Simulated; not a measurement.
# Pr2O2Te, r2SCAN: a self-consistent calculation at fixed positions

Program: an electronic-structure code (development build), plane waves with its own PAW datasets. The cell is a slab in vacuum. It was generated, and needn't be a real material.

## Input

Lengths are in Å, energies in eV and positions fractional. Keys for the starting density, mixing and convergence are left out.

```yaml
crystal:
  lattice:
    - [5.537318, 0.0, 0.0]
    - [2.602431, 6.40442, 0.0]
    - [0.0, 0.0, 11.228641]
  atoms:
    - { symbol: Pr, position: [0.479952, 0.30431, 0.077543], spin: 2.0 }
    - { symbol: Pr, position: [0.777936, 0.693184, 0.087488], spin: 2.0 }
    - { symbol: O, position: [0.113532, 0.489967, 0.186264], spin: 0.0 }
    - { symbol: O, position: [0.639036, 0.499007, 0.189402], spin: 0.0 }
    - { symbol: Te, position: [0.13582, 0.994317, 0.062011], spin: 0.0 }
kpoints:
  mp_grid: { grid: [4, 3, 1], shift: [0.0, 0.0, 0.0] }
magnetization:
  spin_polarized: true
scf:
  occupations: { method: fermi_dirac }
hamiltonian:
  pseudopotentials: { kind: paw }
  xc: r2scan
basis:
  ecutwfc: 500
```

## Result

- Free energy: -22033.5248 eV per cell, -4406.7050 eV per atom (its zero depends on the PAW datasets)
- Energy extrapolated to zero smearing: -22033.5109 eV per cell
- Valence electrons: 54
- k-points at the start of the run: 7
- Spin: collinear
- Total spin moment of the cell: about 4.0 μB

Electrons near each atom are the smooth valence density's integral over a sphere (radii in Å: Pr 1.40, O 0.95, Te 1.40). The spheres may overlap, only waves up to 11 Å⁻¹ are summed, and the values aren't ionic charges. The spin moments are the program's own, from other spheres that don't overlap.

| Atom | Electrons | Spin moment, μB |
|---|---|---|
| Pr 1 | 10.44 | 1.99 |
| Pr 2 | 10.61 | 1.86 |
| O 3 | 5.59 | -0.14 |
| O 4 | 5.63 | -0.13 |
| Te 5 | 14.12 | -0.07 |

Long-wave Fourier components of the smooth valence density, as its integral over the cell times exp(-iG·r), in electrons:

| h k l | d, Å | Re | Im |
|---|---|---|---|
| 0 0 1 | 11.229 | 39.4 | -29.0 |
| 0 1 0 | 6.404 | -4.53 | 0.08 |
| 0 0 2 | 5.614 | 11.4 | -34.4 |
| 0 1 1 | 5.563 | 2.94 | 9.06 |
| 0 1 -1 | 5.563 | 2.40 | -9.03 |
| 1 0 0 | 5.130 | 2.03 | -1.65 |
| 1 1 0 | 5.034 | 1.29 | -3.42 |
| 1 0 1 | 4.666 | 2.67 | -2.95 |
| 1 0 -1 | 4.666 | 0.93 | -1.90 |
| 1 1 1 | 4.593 | 0.80 | -1.78 |
| 1 1 -1 | 4.593 | 3.28 | -3.72 |
| 0 1 2 | 4.222 | 14.1 | 3.87 |
| 0 1 -2 | 4.222 | 13.1 | -4.37 |
| 1 0 2 | 3.787 | 1.48 | -4.43 |

This state isn't known to be the ground state. An open f shell has many self-consistent states, and a run often ends in a higher one.
